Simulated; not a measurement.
# Se2LaRbSm3Pt3Mg3, a composed functional: a self-consistent calculation at fixed positions

Program: an electronic-structure code (development build), plane waves with its own PAW datasets. The cell is a stack of two films. It was generated, and needn't be a real material.

## Input

Lengths are in Å, energies in eV and positions fractional. Keys for the starting density, mixing and convergence are left out.

```yaml
crystal:
  lattice:
    - [4.217976, 0.001053, -0.001465]
    - [0.002081, 8.312688, -0.012888]
    - [-0.003347, -0.014904, 9.638347]
  atoms:
    - { symbol: Se, position: [0.393336, 0.438124, 0.158367] }
    - { symbol: Se, position: [0.374535, 0.011969, 0.218295] }
    - { symbol: La, position: [0.935251, 0.246644, 0.189831] }
    - { symbol: Rb, position: [0.88449, 0.724, 0.199737] }
    - { symbol: Sm, position: [0.416931, 0.38676, 0.809437] }
    - { symbol: Sm, position: [0.472786, 0.290867, 0.492798] }
    - { symbol: Sm, position: [0.435914, 0.888212, 0.705136] }
    - { symbol: Pt, position: [0.46456, 0.702261, 0.488954] }
    - { symbol: Mg, position: [0.984526, 0.534332, 0.627173] }
    - { symbol: Mg, position: [0.912816, 0.935028, 0.489755] }
    - { symbol: Mg, position: [0.962619, 0.082631, 0.914036] }
    - { symbol: Pt, position: [0.964866, 0.183262, 0.666291] }
    - { symbol: Pt, position: [0.989232, 0.705742, 0.860987] }
kpoints:
  mp_grid: { grid: [4, 2, 2], shift: [0.5, 0.0, 0.5] }
magnetization:
  spin_polarized: false
scf:
  occupations: { method: fermi_dirac }
  lower_state_search: standard
hamiltonian:
  pseudopotentials: { kind: paw }
  xc: { exchange: r2scan, correlation: pbesol }
basis:
  ecutwfc: 500
```

## Result

- Free energy: -88764.6093 eV per cell, -6828.0469 eV per atom (its zero depends on the PAW datasets)
- Energy extrapolated to zero smearing: -88764.3612 eV per cell
- Valence electrons: 184
- k-points at the start of the run: 8
- Spin: not polarised

Electrons near each atom are the smooth valence density's integral over a sphere (radii in Å: Se 1.40, La 1.40, Rb 1.40, Sm 1.40, Pt 1.40, Mg 1.40). The spheres may overlap, only waves up to 11 Å⁻¹ are summed, and the values aren't ionic charges.

| Atom | Electrons |
|---|---|
| Se 1 | 15.35 |
| Se 2 | 15.16 |
| La 3 | 8.46 |
| Rb 4 | 7.55 |
| Sm 5 | 13.75 |
| Sm 6 | 13.81 |
| Sm 7 | 13.84 |
| Pt 8 | 17.03 |
| Mg 9 | 9.10 |
| Mg 10 | 8.99 |
| Mg 11 | 9.00 |
| Pt 12 | 17.17 |
| Pt 13 | 16.96 |

Long-wave Fourier components of the smooth valence density, as its integral over the cell times exp(-iG·r), in electrons:

| h k l | d, Å | Re | Im |
|---|---|---|---|
| 0 0 1 | 9.638 | -18.7 | 20.5 |
| 0 1 0 | 8.313 | 1.23 | -4.49 |
| 0 1 -1 | 6.304 | -0.32 | -1.82 |
| 0 1 1 | 6.285 | -9.14 | -5.13 |
| 0 0 2 | 4.819 | -18.9 | -20.1 |
| 1 0 0 | 4.218 | -3.76 | -15.3 |
| 0 1 -2 | 4.175 | 11.5 | 7.90 |
| 0 1 2 | 4.164 | -22.7 | 11.2 |
| 0 2 0 | 4.156 | -11.5 | 2.78 |
| 1 0 -1 | 3.865 | 20.8 | -26.2 |
| 1 0 1 | 3.863 | 9.60 | 18.1 |
| 0 2 -1 | 3.821 | 10.5 | 12.9 |
| 0 2 1 | 3.812 | 17.7 | -16.6 |
| 1 1 0 | 3.762 | 8.45 | 7.49 |

This state isn't known to be the ground state.
